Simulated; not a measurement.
# InKRb2F6, PBE: a self-consistent calculation at fixed positions

Program: an electronic-structure code (development build), plane waves with its own PAW datasets. The cell is strained, with displaced atoms. It was generated, and needn't be a real material.

## Input

Lengths are in Å, energies in eV and positions fractional. Keys for the starting density, mixing and convergence are left out.

```yaml
crystal:
  lattice:
    - [-0.090645, 4.465766, 4.483392]
    - [4.601573, -0.063146, 4.455893]
    - [4.635291, 4.471985, -0.096864]
  atoms:
    - { symbol: In, position: [0.986371, 0.009311, 0.990282] }
    - { symbol: K, position: [0.496432, 0.518703, 0.515378] }
    - { symbol: Rb, position: [0.174926, 0.253031, 0.293302] }
    - { symbol: Rb, position: [0.726404, 0.688452, 0.755034] }
    - { symbol: F, position: [0.204725, 0.221218, 0.834122] }
    - { symbol: F, position: [0.798953, 0.749388, 0.254649] }
    - { symbol: F, position: [0.802063, 0.205216, 0.255475] }
    - { symbol: F, position: [0.247049, 0.780706, 0.778482] }
    - { symbol: F, position: [0.238573, 0.755026, 0.245535] }
    - { symbol: F, position: [0.791374, 0.210416, 0.743138] }
kpoints:
  mp_grid: { grid: [4, 4, 4], shift: [0.0, 0.5, 0.0] }
magnetization:
  spin_polarized: false
scf:
  occupations: { method: fermi_dirac }
  lower_state_search: "off"
hamiltonian:
  pseudopotentials: { kind: paw }
  xc: pbe
basis:
  ecutwfc: 420
```

## Result

- Free energy: -18530.1925 eV per cell, -1853.0192 eV per atom (its zero depends on the PAW datasets)
- Energy extrapolated to zero smearing: -18530.1925 eV per cell
- Valence electrons: 82
- k-points at the start of the run: 32
- Spin: not polarised

Electrons near each atom are the smooth valence density's integral over a sphere (radii in Å: In 1.40, K 1.40, Rb 1.40, F 0.96). The spheres may overlap, only waves up to 11 Å⁻¹ are summed, and the values aren't ionic charges.

| Atom | Electrons |
|---|---|
| In 1 | 11.78 |
| K 2 | 7.97 |
| Rb 3 | 7.47 |
| Rb 4 | 7.45 |
| F 5 | 6.73 |
| F 6 | 6.72 |
| F 7 | 6.69 |
| F 8 | 6.72 |
| F 9 | 6.68 |
| F 10 | 6.74 |

Long-wave Fourier components of the smooth valence density, as its integral over the cell times exp(-iG·r), in electrons:

| h k l | d, Å | Re | Im |
|---|---|---|---|
| 0 0 1 | 5.317 | 5.55 | 0.43 |
| 1 0 0 | 5.305 | 13.5 | 0.68 |
| 0 1 0 | 5.266 | 6.64 | 0.24 |
| 1 1 1 | 5.168 | 8.92 | 2.12 |
| 0 1 1 | 4.662 | 17.6 | -1.56 |
| 1 1 0 | 4.516 | 19.4 | -8.36 |
| 1 0 1 | 4.500 | 16.2 | -7.29 |
| 1 0 -1 | 3.289 | 12.0 | 1.28 |
| 1 -1 0 | 3.259 | 11.9 | 6.15 |
| 1 1 2 | 3.217 | 9.56 | -1.37 |
| 0 1 -1 | 3.213 | 11.5 | -1.13 |
| 1 2 1 | 3.201 | 9.90 | 7.66 |
| 2 1 1 | 3.163 | 9.37 | 4.39 |
| 1 -1 -1 | 2.821 | 1.86 | -0.98 |

This state isn't known to be the ground state.
